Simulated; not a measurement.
# F6FeSn, a composed functional: a self-consistent calculation at fixed positions

Program: an electronic-structure code (development build), plane waves with its own PAW datasets. The cell is strained, with displaced atoms. It was generated, and needn't be a real material.

## Input

Lengths are in Å, energies in eV and positions fractional. Keys for the starting density, mixing and convergence are left out.

```yaml
crystal:
  lattice:
    - [5.072787, 0.085811, 0.167439]
    - [-2.462079, 4.490397, -0.109843]
    - [-2.362685, 1.441363, 4.465526]
  atoms:
    - { symbol: F, position: [0.399786, 0.985349, 0.267919] }
    - { symbol: F, position: [0.994627, 0.176742, 0.255403] }
    - { symbol: F, position: [0.810814, 0.586861, 0.23702] }
    - { symbol: F, position: [0.575125, 0.009292, 0.728576] }
    - { symbol: F, position: [0.000535, 0.782005, 0.770375] }
    - { symbol: F, position: [0.197605, 0.429185, 0.748344] }
    - { symbol: Fe, position: [0.490067, 0.514707, 0.489451] }
    - { symbol: Sn, position: [0.995272, 0.986913, 0.992193] }
kpoints:
  mp_grid: { grid: [3, 3, 2], shift: [0, 0, 0] }
magnetization:
  spin_polarized: false
scf:
  occupations: { method: cold, width: 0.0673 }
hamiltonian:
  pseudopotentials: { kind: paw }
  xc:
    exchange: pbe
    correlation: pbe
    exx: { coeff: 0.17, omega: 0.143 }
basis:
  ecutwfc: 420
```

## Result

The hybrid ran on the mesh above. Its free energy and density were then corrected to a 4×4×4 mesh, by adding the change that a PBE run showed between the two meshes.

- Free energy: -15352.9302 eV per cell, -1919.1163 eV per atom (its zero depends on the PAW datasets)
- Valence electrons: 72
- k-points at the start of the run: 10
- Spin: not polarised

Electrons near each atom are the smooth valence density's integral over a sphere (radii in Å: F 0.96, Fe 1.40, Sn 1.40). The spheres may overlap, only waves up to 11 Å⁻¹ are summed, and the values aren't ionic charges.

| Atom | Electrons |
|---|---|
| F 1 | 6.74 |
| F 2 | 6.72 |
| F 3 | 6.76 |
| F 4 | 6.71 |
| F 5 | 6.76 |
| F 6 | 6.71 |
| Fe 7 | 14.54 |
| Sn 8 | 12.98 |

Long-wave Fourier components of the smooth valence density, as its integral over the cell times exp(-iG·r), in electrons:

| h k l | d, Å | Re | Im |
|---|---|---|---|
| 0 0 1 | 4.550 | -3.39 | -0.43 |
| 1 0 0 | 4.328 | 3.36 | -1.28 |
| 0 1 0 | 4.318 | 2.65 | 3.31 |
| 1 -1 -1 | 4.077 | 4.72 | -1.64 |
| 1 -1 0 | 3.783 | 16.2 | 0.39 |
| 0 1 1 | 3.752 | 15.1 | 0.30 |
| 1 0 -1 | 3.662 | 18.1 | 1.17 |
| 1 0 1 | 2.786 | 24.5 | 1.74 |
| 0 1 -1 | 2.744 | 20.5 | 1.15 |
| 1 1 0 | 2.634 | 5.29 | 0.80 |
| 1 -1 -2 | 2.608 | 20.3 | -0.68 |
| 1 -2 -1 | 2.556 | 7.52 | 1.55 |
| 2 -1 -1 | 2.531 | 1.22 | -0.06 |
| 1 -1 1 | 2.382 | -6.66 | -4.82 |

This state isn't known to be the ground state.
